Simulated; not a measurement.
# F6AgSn, PBE with spin-orbit coupling: a self-consistent calculation at fixed positions

Program: an electronic-structure code (development build), plane waves with its own PAW datasets. The cell is strained, with displaced atoms. It was generated, and needn't be a real material.

## Input

Lengths are in Å, energies in eV and positions fractional. Keys for the starting density, mixing and convergence are left out.

```yaml
crystal:
  lattice:
    - [5.114854, -0.02773, 0.038214]
    - [-2.51026, 4.555869, -0.167731]
    - [0.118367, -2.868596, 4.96703]
  atoms:
    - { symbol: F, position: [0.265366, 0.846749, 0.743863] }
    - { symbol: F, position: [0.736874, 0.137094, 0.253931] }
    - { symbol: F, position: [0.580116, 0.45247, 0.723431] }
    - { symbol: F, position: [0.43931, 0.571138, 0.28189] }
    - { symbol: F, position: [0.872409, 0.13835, 0.729284] }
    - { symbol: F, position: [0.149599, 0.887509, 0.26287] }
    - { symbol: Ag, position: [0.998307, 0.001947, 0.002787] }
    - { symbol: Sn, position: [0.498289, 0.00174, 0.512511] }
kpoints:
  mp_grid: { grid: [4, 5, 4], shift: [0.0, 0.0, 0.5] }
magnetization:
  noncollinear: true
  spin_orbit: true
scf:
  occupations: { method: fermi_dirac }
hamiltonian:
  pseudopotentials: { kind: paw_fr }
  xc: pbe
basis:
  ecutwfc: 420
```

## Result

- Free energy: -18467.5998 eV per cell, -2308.4500 eV per atom (its zero depends on the PAW datasets)
- Energy extrapolated to zero smearing: -18467.5241 eV per cell
- Valence electrons: 75
- k-points at the start of the run: 40
- Spin: spinor wavefunctions, with every site's spin moment under 0.01 μB

Electrons near each atom are the smooth valence density's integral over a sphere (radii in Å: F 0.96, Ag 1.40, Sn 1.40). The spheres may overlap, only waves up to 11 Å⁻¹ are summed, and the values aren't ionic charges.

| Atom | Electrons |
|---|---|
| F 1 | 6.73 |
| F 2 | 6.71 |
| F 3 | 6.76 |
| F 4 | 6.77 |
| F 5 | 6.74 |
| F 6 | 6.73 |
| Ag 7 | 17.90 |
| Sn 8 | 13.31 |

Long-wave Fourier components of the smooth valence density, as its integral over the cell times exp(-iG·r), in electrons:

| h k l | d, Å | Re | Im |
|---|---|---|---|
| 0 0 1 | 4.869 | 1.04 | 0.54 |
| 0 1 -1 | 4.339 | 2.63 | 1.01 |
| 1 0 0 | 4.310 | 0.65 | 0.20 |
| 1 -1 0 | 4.215 | 2.05 | 0.85 |
| 0 1 0 | 3.859 | 28.5 | 0.24 |
| 1 -1 1 | 3.855 | 25.9 | -1.27 |
| 1 0 -1 | 3.754 | 26.9 | 0.29 |
| 1 0 1 | 2.874 | 18.9 | 0.00 |
| 0 1 -2 | 2.846 | 17.6 | 1.46 |
| 1 -1 -1 | 2.777 | 15.6 | 1.19 |
| 1 1 -1 | 2.612 | 8.64 | 0.80 |
| 1 -2 1 | 2.601 | 1.29 | -1.09 |
| 2 -1 0 | 2.556 | 2.43 | 1.50 |
| 1 -1 2 | 2.479 | 5.94 | 0.84 |

A later search on this cell and these settings reached a state 8.9 meV per atom lower, so the state above isn't the ground state.
